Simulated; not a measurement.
# O4Li2Cr2, r2SCAN +U: a self-consistent calculation at fixed positions

Program: an electronic-structure code (development build), plane waves with its own PAW datasets. The cell is strained, with displaced atoms. It was generated, and needn't be a real material.

## Input

Lengths are in Å, energies in eV and positions fractional. Keys for the starting density, mixing and convergence are left out.

```yaml
crystal:
  lattice:
    - [4.400376, 2.521546, 0.01533]
    - [-1.478163, 2.541241, 0.010383]
    - [0.009787, -1.668627, 4.870941]
  atoms:
    - { symbol: O, position: [0.144582, 0.331172, 0.729935] }
    - { symbol: O, position: [0.645008, 0.884447, 0.75321] }
    - { symbol: O, position: [0.433262, 0.09855, 0.279333] }
    - { symbol: O, position: [0.88861, 0.67576, 0.283197] }
    - { symbol: Li, position: [0.986817, 0.979397, 0.001378] }
    - { symbol: Li, position: [0.435725, 0.611689, 0.984111] }
    - { symbol: Cr, position: [0.262956, 0.789397, 0.511125], spin: 3.0 }
    - { symbol: Cr, position: [0.733157, 0.210473, 0.430738], spin: 3.0 }
kpoints:
  mp_grid: { grid: [4, 6, 4], shift: [0.5, 0.0, 0.5] }
magnetization:
  spin_polarized: true
scf:
  occupations: { method: fermi_dirac }
  lower_state_search: full
hamiltonian:
  pseudopotentials: { kind: paw }
  xc: r2scan
  hubbard:
    projectors: all-electron-ortho-atomic
    sites:
      - { species: Cr, l: d, u_eff: 1.97 }
      - { species: O, l: p, u_eff: 0.0 }
    v: [{ species: [Cr, O], l: [d, p], v: 1.42, r_cut: 1.901 }]
basis:
  ecutwfc: 500
```

## Result

- Free energy: -9454.3767 eV per cell, -1181.7971 eV per atom (its zero depends on the PAW datasets)
- Energy extrapolated to zero smearing: -9454.3767 eV per cell
- Valence electrons: 58
- k-points at the start of the run: 48
- Spin: collinear
- Total spin moment of the cell: about 0.0 μB

Electrons near each atom are the smooth valence density's integral over a sphere (radii in Å: O 0.95, Li 1.40, Cr 1.40). The spheres may overlap, only waves up to 11 Å⁻¹ are summed, and the values aren't ionic charges. The spin moments are the program's own, from other spheres that don't overlap.

| Atom | Electrons | Spin moment, μB |
|---|---|---|
| O 1 | 5.77 | -0.04 |
| O 2 | 5.68 | 0.00 |
| O 3 | 6.02 | 0.05 |
| O 4 | 5.86 | 0.03 |
| Li 5 | 3.27 | 0.00 |
| Li 6 | 4.10 | 0.00 |
| Cr 7 | 13.93 | -2.24 |
| Cr 8 | 15.15 | 1.90 |

Long-wave Fourier components of the smooth valence density, as the integral over the cell of the density times exp(-iG·r), in electrons:

| h k l | d, Å | Re | Im |
|---|---|---|---|
| 1 0 0 | 5.002 | -2.87 | 0.69 |
| 0 0 1 | 4.878 | -20.1 | -3.53 |
| 1 0 -1 | 3.822 | -4.78 | -0.28 |
| 1 0 1 | 3.236 | 7.33 | 1.41 |
| 0 1 0 | 2.820 | 7.54 | 1.85 |
| 0 1 -1 | 2.809 | -1.56 | 2.22 |
| 1 -1 0 | 2.514 | -13.1 | 1.57 |
| 2 0 0 | 2.501 | -11.9 | 0.41 |
| 1 1 -1 | 2.495 | -13.2 | 2.43 |
| 0 0 2 | 2.439 | 1.67 | 7.52 |
| 1 -1 1 | 2.406 | 3.61 | 8.39 |
| 1 1 0 | 2.403 | 3.42 | 2.46 |
| 2 0 -1 | 2.392 | 4.26 | 3.02 |
| 1 0 -2 | 2.350 | 7.83 | -2.43 |

This state isn't known to be the ground state.
